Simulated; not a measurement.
# Sm2Pt3Mg3, PBE: a self-consistent calculation at fixed positions

Program: an electronic-structure code (development build), plane waves with its own PAW datasets. The cell is a crystal's, with a point defect. It was generated, and needn't be a real material.

## Input

Lengths are in Å, energies in eV and positions fractional. Keys for the starting density, mixing and convergence are left out.

```yaml
crystal:
  lattice:
    - [3.431678, 6.259617, -0.189712]
    - [-3.802327, 6.473611, -0.243373]
    - [0.029561, -0.137743, 3.834517]
  atoms:
    - { symbol: Sm, position: [0.433523, 0.563273, 0.979749] }
    - { symbol: Sm, position: [0.562333, 0.013871, 0.986411] }
    - { symbol: Pt, position: [0.003858, 0.033835, 0.983564] }
    - { symbol: Mg, position: [0.787095, 0.25743, 0.529834] }
    - { symbol: Mg, position: [0.286615, 0.970367, 0.509579] }
    - { symbol: Mg, position: [0.003202, 0.765011, 0.497777] }
    - { symbol: Pt, position: [0.333034, 0.340149, 0.522264] }
    - { symbol: Pt, position: [0.640484, 0.714346, 0.479099] }
kpoints:
  mp_grid: { grid: [3, 3, 5], shift: [0.5, 0.5, 0.5] }
magnetization:
  spin_polarized: false
scf:
  occupations: { method: fermi_dirac }
  lower_state_search: "off"
hamiltonian:
  pseudopotentials: { kind: paw }
  xc: pbe
basis:
  ecutwfc: 420
```

## Result

- Free energy: -59824.0284 eV per cell, -7478.0035 eV per atom (its zero depends on the PAW datasets)
- Energy extrapolated to zero smearing: -59823.2182 eV per cell
- Valence electrons: 116
- k-points at the start of the run: 23
- Spin: not polarised

Electrons near each atom are the smooth valence density's integral over a sphere (radii in Å: Sm 1.40, Pt 1.40, Mg 1.40). The spheres may overlap, only waves up to 11 Å⁻¹ are summed, and the values aren't ionic charges.

| Atom | Electrons |
|---|---|
| Sm 1 | 13.85 |
| Sm 2 | 13.90 |
| Pt 3 | 17.08 |
| Mg 4 | 9.26 |
| Mg 5 | 9.60 |
| Mg 6 | 9.05 |
| Pt 7 | 17.00 |
| Pt 8 | 17.14 |

Long-wave Fourier components of the smooth valence density, as its integral over the cell times exp(-iG·r), in electrons:

| h k l | d, Å | Re | Im |
|---|---|---|---|
| 0 1 0 | 6.441 | 13.9 | 4.41 |
| 1 1 0 | 6.347 | 9.15 | 1.69 |
| 1 0 0 | 6.128 | -17.8 | -2.41 |
| 0 0 1 | 3.827 | -15.2 | 5.62 |
| 1 2 0 | 3.747 | 8.91 | -16.2 |
| 1 -1 0 | 3.612 | 23.4 | 5.90 |
| 2 1 0 | 3.562 | 31.8 | 0.93 |
| 1 1 -1 | 3.383 | 19.8 | -0.51 |
| 0 1 -1 | 3.359 | 9.44 | -3.52 |
| 1 0 -1 | 3.281 | -1.36 | 1.23 |
| 0 1 1 | 3.226 | 17.2 | -2.00 |
| 0 2 0 | 3.220 | 3.14 | -2.60 |
| 1 0 1 | 3.213 | 2.40 | 0.56 |
| 1 1 1 | 3.182 | 15.0 | 5.70 |

This state isn't known to be the ground state.
